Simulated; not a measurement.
# Cl4Se4Re2, a composed functional: a self-consistent calculation at fixed positions

Program: an electronic-structure code (development build), plane waves with its own PAW datasets. The cell is a known structure type with other elements put in, at an estimated volume. It was generated, and needn't be a real material.

## Input

Lengths are in Å, energies in eV and positions fractional. Keys for the starting density, mixing and convergence are left out.

```yaml
crystal:
  lattice:
    - [6.358806, 0.0, 0.0]
    - [-3.175077, 5.72564, 0.0]
    - [-2.647136, 1.790029, 6.531225]
  atoms:
    - { symbol: Cl, position: [0.5747, 0.3522, 0.2157] }
    - { symbol: Cl, position: [0.4253, 0.6478, 0.7843] }
    - { symbol: Se, position: [0.9165, 0.1049, 0.6679] }
    - { symbol: Se, position: [0.0835, 0.8951, 0.3321] }
    - { symbol: Cl, position: [0.1603, 0.5113, 0.2164] }
    - { symbol: Cl, position: [0.8397, 0.4887, 0.7836] }
    - { symbol: Se, position: [0.2673, 0.0465, 0.8542] }
    - { symbol: Se, position: [0.7327, 0.9535, 0.1458] }
    - { symbol: Re, position: [0.129, 0.2601, 0.9997] }
    - { symbol: Re, position: [0.871, 0.7399, 0.0003] }
kpoints:
  mp_grid: { grid: [4, 3, 3], shift: [0.0, 0.0, 0.5] }
magnetization:
  spin_polarized: false
scf:
  occupations: { method: fermi_dirac }
  lower_state_search: "off"
hamiltonian:
  pseudopotentials: { kind: paw }
  xc: { exchange: r2scan, correlation: pbe }
basis:
  ecutwfc: 500
```

## Result

- Free energy: -48003.5100 eV per cell, -4800.3510 eV per atom (its zero depends on the PAW datasets)
- Energy extrapolated to zero smearing: -48003.3687 eV per cell
- Valence electrons: 122
- k-points at the start of the run: 19
- Spin: not polarised

Electrons near each atom are the smooth valence density's integral over a sphere (radii in Å: Cl 1.28, Se 1.40, Re 1.40). The spheres may overlap, only waves up to 11 Å⁻¹ are summed, and the values aren't ionic charges.

| Atom | Electrons |
|---|---|
| Cl 1 | 6.24 |
| Cl 2 | 6.24 |
| Se 3 | 15.09 |
| Se 4 | 15.09 |
| Cl 5 | 6.24 |
| Cl 6 | 6.24 |
| Se 7 | 15.11 |
| Se 8 | 15.11 |
| Re 9 | 13.40 |
| Re 10 | 13.40 |

Long-wave Fourier components of the smooth valence density, as its integral over the cell times exp(-iG·r), in electrons:

| h k l | d, Å | Re | Im |
|---|---|---|---|
| 0 0 1 | 6.531 | 34.3 | 0.00 |
| 0 1 0 | 5.522 | 29.1 | 0.00 |
| 1 0 0 | 5.429 | 33.8 | 0.00 |
| 1 -1 -1 | 5.223 | 15.9 | 0.00 |
| 1 -1 0 | 4.996 | 26.7 | 0.00 |
| 0 1 1 | 4.904 | 13.2 | 0.00 |
| 1 0 -1 | 4.705 | -3.63 | 0.00 |
| 1 0 1 | 3.791 | 6.28 | 0.00 |
| 0 1 -1 | 3.756 | -11.5 | 0.00 |
| 1 -1 -2 | 3.533 | -30.1 | 0.00 |
| 1 -1 1 | 3.326 | 7.82 | 0.00 |
| 1 1 0 | 3.273 | 3.70 | 0.00 |
| 1 -2 -1 | 3.266 | 1.44 | 0.00 |
| 0 0 2 | 3.266 | -14.1 | 0.00 |

This state isn't known to be the ground state.
